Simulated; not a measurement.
# AgO2Fe, a composed functional: a self-consistent calculation at fixed positions

Program: an electronic-structure code (development build), plane waves with its own PAW datasets. The cell matches entry 4331398 of the Crystallography Open Database, at 0.978 times its volume per atom.

## Input

Lengths are in Å, energies in eV and positions fractional. Keys for the starting density, mixing and convergence are left out.

```yaml
crystal:
  lattice:
    - [1.50825705, 0.87079003, 6.15061776]
    - [-1.50825705, 0.87079003, 6.15061776]
    - [0.0, -1.74158999, 6.15061776]
  atoms:
    - { symbol: Ag, position: [0.0, 0.0, 0.0] }
    - { symbol: O, position: [0.1112, 0.1112, 0.1112] }
    - { symbol: O, position: [0.8888, 0.8888, 0.8888] }
    - { symbol: Fe, position: [0.5, 0.5, 0.5], spin: 4.0 }
kpoints:
  mp_grid: { grid: [7, 7, 7], shift: [0, 0, 0] }
magnetization:
  spin_polarized: true
scf:
  occupations: { method: fermi_dirac }
hamiltonian:
  pseudopotentials: { kind: paw }
  xc:
    exchange: pbe
    correlation: pbe
    exx: { coeff: 0.487, omega: 0.264 }
basis:
  ecutwfc: 420
```

## Result

- Free energy: -13209.8879 eV per cell, -3302.4720 eV per atom (its zero depends on the PAW datasets)
- Energy extrapolated to zero smearing: -13209.8879 eV per cell
- Valence electrons: 47
- k-points at the start of the run: 44
- Spin: collinear
- Total spin moment of the cell: about 5.0 μB

Electrons near each atom are the smooth valence density's integral over a sphere (radii in Å: Ag 1.40, O 0.95, Fe 1.40). The spheres may overlap, only waves up to 11 Å⁻¹ are summed, and the values aren't ionic charges. The spin moments are the program's own, from other spheres that don't overlap.

| Atom | Electrons | Spin moment, μB |
|---|---|---|
| Ag 1 | 18.22 | 0.01 |
| O 2 | 5.83 | 0.25 |
| O 3 | 5.83 | 0.25 |
| Fe 4 | 15.70 | 4.22 |

Long-wave Fourier components of the smooth valence density, as its integral over the cell times exp(-iG·r), in electrons:

| h k l | d, Å | Re | Im |
|---|---|---|---|
| 1 1 1 | 6.151 | -2.99 | 0.00 |
| 2 2 2 | 3.075 | 19.6 | 0.00 |
| 1 0 0 | 2.587 | 7.33 | 0.00 |
| 0 1 0 | 2.587 | 7.33 | 0.00 |
| 0 0 1 | 2.587 | 7.33 | 0.00 |
| 1 0 1 | 2.514 | 22.2 | 0.00 |
| 0 1 1 | 2.514 | 22.2 | 0.00 |
| 1 1 0 | 2.514 | 22.2 | 0.00 |
| 2 1 1 | 2.273 | 12.4 | 0.00 |
| 1 1 2 | 2.273 | 12.4 | 0.00 |
| 1 2 1 | 2.273 | 12.4 | 0.00 |
| 2 1 2 | 2.132 | -5.85 | 0.00 |
| 1 2 2 | 2.132 | -5.85 | 0.00 |
| 2 2 1 | 2.132 | -5.85 | 0.00 |

This state isn't known to be the ground state.
